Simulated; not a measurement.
# NiSbDy, PBE: a self-consistent calculation at fixed positions

Program: an electronic-structure code (development build), plane waves with its own PAW datasets. The cell matches entry 1524279 of the Crystallography Open Database, at 1.022 times its volume per atom.

## Input

Lengths are in Å, energies in eV and positions fractional. Keys for the starting density, mixing and convergence are left out.

```yaml
crystal:
  lattice:
    - [0.0, 3.17719387, 3.17719387]
    - [3.17719387, 0.0, 3.17719387]
    - [3.17719387, 3.17719387, 0.0]
  atoms:
    - { symbol: Ni, position: [0.25, 0.25, 0.25], spin: 2.0 }
    - { symbol: Sb, position: [0.0, 0.0, 0.0] }
    - { symbol: Dy, position: [0.5, 0.5, 0.5], spin: 5.0 }
kpoints:
  mp_grid: { grid: [5, 5, 5], shift: [0.0, 0.0, 0.0] }
magnetization:
  spin_polarized: true
scf:
  occupations: { method: cold, width: 0.1514 }
hamiltonian:
  pseudopotentials: { kind: paw }
  xc: pbe
basis:
  ecutwfc: 420
```

## Result

- Free energy: -22931.9591 eV per cell, -7643.9864 eV per atom (its zero depends on the PAW datasets)
- Energy extrapolated to zero smearing: -22931.9643 eV per cell
- Valence electrons: 53
- k-points at the start of the run: 63 (the crystal's symmetry wasn't imposed)
- Spin: collinear
- Total spin moment of the cell: about 4.9 μB

Electrons near each atom are the smooth valence density's integral over a sphere (radii in Å: Ni 1.38, Sb 1.40, Dy 1.40). The spheres may overlap, only waves up to 11 Å⁻¹ are summed, and the values aren't ionic charges. The spin moments are the program's own, from other spheres that don't overlap.

| Atom | Electrons | Spin moment, μB |
|---|---|---|
| Ni 1 | 17.77 | 0.07 |
| Sb 2 | 13.26 | 0.00 |
| Dy 3 | 17.92 | 4.79 |

Long-wave Fourier components of the smooth valence density, as its integral over the cell times exp(-iG·r), in electrons:

| h k l | d, Å | Re | Im |
|---|---|---|---|
| 0 0 1 | 3.669 | -3.95 | -14.9 |
| 0 1 0 | 3.669 | -3.96 | -14.9 |
| 1 0 0 | 3.669 | -3.95 | -14.9 |
| 1 1 1 | 3.669 | -3.95 | 14.9 |
| 0 1 1 | 3.177 | 8.35 | 0.00 |
| 1 0 1 | 3.177 | 8.35 | 0.00 |
| 1 1 0 | 3.177 | 8.36 | 0.00 |
| 0 1 -1 | 2.247 | 27.9 | 0.01 |
| 1 0 -1 | 2.247 | 27.9 | 0.00 |
| 1 1 2 | 2.247 | 27.9 | 0.00 |
| 1 2 1 | 2.247 | 27.9 | 0.01 |
| 1 -1 0 | 2.247 | 27.9 | 0.00 |
| 2 1 1 | 2.247 | 27.9 | 0.00 |
| 1 1 -1 | 1.916 | -2.59 | -10.0 |

This state isn't known to be the ground state. An open f shell has many self-consistent states, and a run often ends in a higher one.
